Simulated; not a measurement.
# ClLuO4Bi2, PBE: a self-consistent calculation at fixed positions

Program: an electronic-structure code (development build), plane waves with its own PAW datasets. The cell is a slab in vacuum. It was generated, and needn't be a real material.

## Input

Lengths are in Å, energies in eV and positions fractional. Keys for the starting density, mixing and convergence are left out.

```yaml
crystal:
  lattice:
    - [3.754861, 0.0, 0.0]
    - [0.080551, -9.526965, 0.0]
    - [0.0, 0.0, 19.62297861]
  atoms:
    - { symbol: Cl, position: [0.98058, 0.452447, 0.4920784] }
    - { symbol: Lu, position: [0.995505, 0.886078, 0.56683437] }
    - { symbol: O, position: [0.464216, 0.732472, 0.5520899] }
    - { symbol: O, position: [0.979611, 0.80943, 0.45949645] }
    - { symbol: O, position: [0.495449, 0.143457, 0.43316564] }
    - { symbol: O, position: [0.973958, 0.092265, 0.51298524] }
    - { symbol: Bi, position: [0.499718, 0.705839, 0.44043595] }
    - { symbol: Bi, position: [0.499431, 0.169061, 0.53639662] }
kpoints:
  mp_grid: { grid: [5, 2, 1], shift: [0.5, 0.5, 0.0] }
magnetization:
  spin_polarized: false
scf:
  occupations: { method: fermi_dirac }
  lower_state_search: "off"
hamiltonian:
  pseudopotentials: { kind: paw }
  xc: pbe
efield:
  axis: 3
  dipole_correction: true
basis:
  ecutwfc: 420
```

## Result

- Free energy: -42871.9439 eV per cell, -5358.9930 eV per atom (its zero depends on the PAW datasets)
- Energy extrapolated to zero smearing: -42871.8694 eV per cell
- Valence electrons: 86
- k-points at the start of the run: 5
- Spin: not polarised

Electrons near each atom are the smooth valence density's integral over a sphere (radii in Å: Cl 1.28, Lu 1.40, O 0.95, Bi 1.40). The spheres may overlap, only waves up to 11 Å⁻¹ are summed, and the values aren't ionic charges.

| Atom | Electrons |
|---|---|
| Cl 1 | 6.12 |
| Lu 2 | 22.87 |
| O 3 | 5.57 |
| O 4 | 5.69 |
| O 5 | 5.41 |
| O 6 | 5.74 |
| Bi 7 | 12.71 |
| Bi 8 | 13.11 |

Long-wave Fourier components of the smooth valence density, as its integral over the cell times exp(-iG·r), in electrons:

| h k l | d, Å | Re | Im |
|---|---|---|---|
| 0 0 1 | 19.623 | -80.3 | 6.04 |
| 0 0 2 | 9.812 | 64.8 | -10.9 |
| 0 1 0 | 9.527 | 24.5 | 18.0 |
| 0 1 1 | 8.570 | -23.7 | -7.58 |
| 0 1 -1 | 8.570 | -21.3 | -24.2 |
| 0 1 2 | 6.835 | 18.8 | -4.67 |
| 0 1 -2 | 6.835 | 15.1 | 25.2 |
| 0 0 3 | 6.541 | -43.0 | 13.9 |
| 0 1 3 | 5.392 | -10.9 | 16.2 |
| 0 1 -3 | 5.392 | -7.69 | -21.0 |
| 0 0 4 | 4.906 | 19.6 | -14.7 |
| 0 2 0 | 4.763 | -16.1 | 0.52 |
| 0 2 1 | 4.629 | 6.41 | 3.10 |
| 0 2 -1 | 4.629 | 23.3 | -2.90 |

This state isn't known to be the ground state.
